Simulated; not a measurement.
# Fe2Cl2Se2, a composed functional: a self-consistent calculation at fixed positions

Program: an electronic-structure code (development build), plane waves with its own PAW datasets. The cell is a known structure type with other elements put in, at an estimated volume. It was generated, and needn't be a real material.

## Input

Lengths are in Å, energies in eV and positions fractional. Keys for the starting density, mixing and convergence are left out.

```yaml
crystal:
  lattice:
    - [4.16381095, 0.0, 0.0]
    - [0.0, 8.49417409, 0.0]
    - [0.0, 0.0, 3.66415335]
  atoms:
    - { symbol: Fe, position: [0.0, 0.097, 0.5], spin: 4.0 }
    - { symbol: Fe, position: [0.5, 0.903, 0.0], spin: 4.0 }
    - { symbol: Cl, position: [0.0, 0.305, 0.0] }
    - { symbol: Cl, position: [0.5, 0.695, 0.5] }
    - { symbol: Se, position: [0.0, 0.917, 0.0] }
    - { symbol: Se, position: [0.5, 0.083, 0.5] }
kpoints:
  mp_grid: { grid: [4, 2, 5], shift: [0, 0, 0] }
magnetization:
  spin_polarized: true
scf:
  occupations: { method: gaussian, width: 0.0668 }
hamiltonian:
  pseudopotentials: { kind: paw }
  xc:
    exchange: hjs_pbesol
    correlation: pbesol
    exx: { coeff: 0.251, omega: 0.167 }
basis:
  ecutwfc: 420
```

## Result

- Free energy: -21923.8034 eV per cell, -3653.9672 eV per atom (its zero depends on the PAW datasets)
- Energy extrapolated to zero smearing: -21923.8033 eV per cell
- Valence electrons: 78
- k-points at the start of the run: 18
- Spin: collinear
- Total spin moment of the cell: about 0.1 μB

Electrons near each atom are the smooth valence density's integral over a sphere (radii in Å: Fe 1.40, Cl 1.28, Se 1.40). The spheres may overlap, only waves up to 11 Å⁻¹ are summed, and the values aren't ionic charges. The spin moments are the program's own, from other spheres that don't overlap.

| Atom | Electrons | Spin moment, μB |
|---|---|---|
| Fe 1 | 16.32 | 2.78 |
| Fe 2 | 16.33 | -2.71 |
| Cl 3 | 6.16 | 0.11 |
| Cl 4 | 6.16 | -0.10 |
| Se 5 | 15.77 | -0.03 |
| Se 6 | 15.77 | 0.03 |

Long-wave Fourier components of the smooth valence density, as its integral over the cell times exp(-iG·r), in electrons:

| h k l | d, Å | Re | Im |
|---|---|---|---|
| 0 1 0 | 8.494 | 46.5 | 0.00 |
| 0 2 0 | 4.247 | 14.6 | 0.01 |
| 1 1 0 | 3.739 | 0.00 | -10.6 |
| 1 -1 0 | 3.739 | 0.00 | 10.6 |
| 0 1 1 | 3.365 | 0.00 | 17.6 |
| 0 1 -1 | 3.365 | 0.00 | 17.6 |
| 1 2 0 | 2.973 | 0.00 | 1.69 |
| 1 -2 0 | 2.973 | 0.00 | -1.69 |
| 0 3 0 | 2.831 | 0.21 | 0.01 |
| 0 2 1 | 2.774 | 0.00 | 42.1 |
| 0 2 -1 | 2.774 | 0.00 | 42.1 |
| 1 0 1 | 2.751 | 5.16 | 0.00 |
| 1 0 -1 | 2.751 | 5.16 | 0.00 |
| 1 1 1 | 2.617 | -1.74 | 0.00 |

This state isn't known to be the ground state.
